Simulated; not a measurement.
# Cu2C2O6, LDA: a self-consistent calculation at fixed positions

Program: an electronic-structure code (development build), plane waves with its own PAW datasets. The cell is a known structure type with other elements put in, at an estimated volume. It was generated, and needn't be a real material.

## Input

Lengths are in Å, energies in eV and positions fractional. Keys for the starting density, mixing and convergence are left out.

```yaml
crystal:
  lattice:
    - [4.78244896, 0.0, 0.0]
    - [-2.39122498, 4.14172526, 0.0]
    - [0.0, -2.76114715, 5.1167531]
  atoms:
    - { symbol: Cu, position: [0.0, 0.0, 0.0] }
    - { symbol: Cu, position: [0.5, 0.0, 0.5] }
    - { symbol: C, position: [0.25, 0.5, 0.75] }
    - { symbol: C, position: [0.75, 0.5, 0.25] }
    - { symbol: O, position: [0.9734, 0.2234, 0.75] }
    - { symbol: O, position: [0.5266, 0.5, 0.75] }
    - { symbol: O, position: [0.25, 0.7766, 0.75] }
    - { symbol: O, position: [0.0266, 0.7766, 0.25] }
    - { symbol: O, position: [0.4734, 0.5, 0.25] }
    - { symbol: O, position: [0.75, 0.2234, 0.25] }
kpoints:
  mp_grid: { grid: [5, 5, 4], shift: [0.0, 0.5, 0.0] }
magnetization:
  spin_polarized: false
scf:
  occupations: { method: fermi_dirac }
hamiltonian:
  pseudopotentials: { kind: paw }
  xc: lda
basis:
  ecutwfc: 420
```

## Result

- Free energy: -16923.2002 eV per cell, -1692.3200 eV per atom (its zero depends on the PAW datasets)
- Energy extrapolated to zero smearing: -16923.0958 eV per cell
- Valence electrons: 82
- k-points at the start of the run: 33
- Spin: not polarised

Electrons near each atom are the smooth valence density's integral over a sphere (radii in Å: Cu 1.40, C 1.06, O 0.95). The spheres may overlap, only waves up to 11 Å⁻¹ are summed, and the values aren't ionic charges.

| Atom | Electrons |
|---|---|
| Cu 1 | 18.37 |
| Cu 2 | 18.37 |
| C 3 | 5.53 |
| C 4 | 5.53 |
| O 5 | 5.82 |
| O 6 | 5.82 |
| O 7 | 5.82 |
| O 8 | 5.82 |
| O 9 | 5.82 |
| O 10 | 5.82 |

Long-wave Fourier components of the smooth valence density, as the integral over the cell of the density times exp(-iG·r), in electrons:

| h k l | d, Å | Re | Im |
|---|---|---|---|
| 0 1 0 | 3.645 | 19.8 | 0.00 |
| 1 -1 1 | 3.645 | 19.8 | 0.00 |
| 1 0 -1 | 3.645 | 19.8 | 0.00 |
| 1 0 1 | 2.815 | 37.3 | 0.00 |
| 1 -1 -1 | 2.815 | 37.3 | 0.00 |
| 0 1 -2 | 2.815 | 37.3 | 0.00 |
| 1 -2 1 | 2.391 | 19.2 | 0.00 |
| 1 1 -1 | 2.391 | 19.2 | 0.00 |
| 2 -1 0 | 2.391 | 19.2 | 0.00 |
| 1 -2 0 | 2.166 | -15.2 | 0.00 |
| 1 1 0 | 2.166 | 15.2 | 0.00 |
| 1 -2 2 | 2.166 | 15.2 | 0.00 |
| 1 1 -2 | 2.166 | -15.2 | 0.00 |
| 2 -1 1 | 2.166 | -15.2 | 0.00 |

This state isn't known to be the ground state.
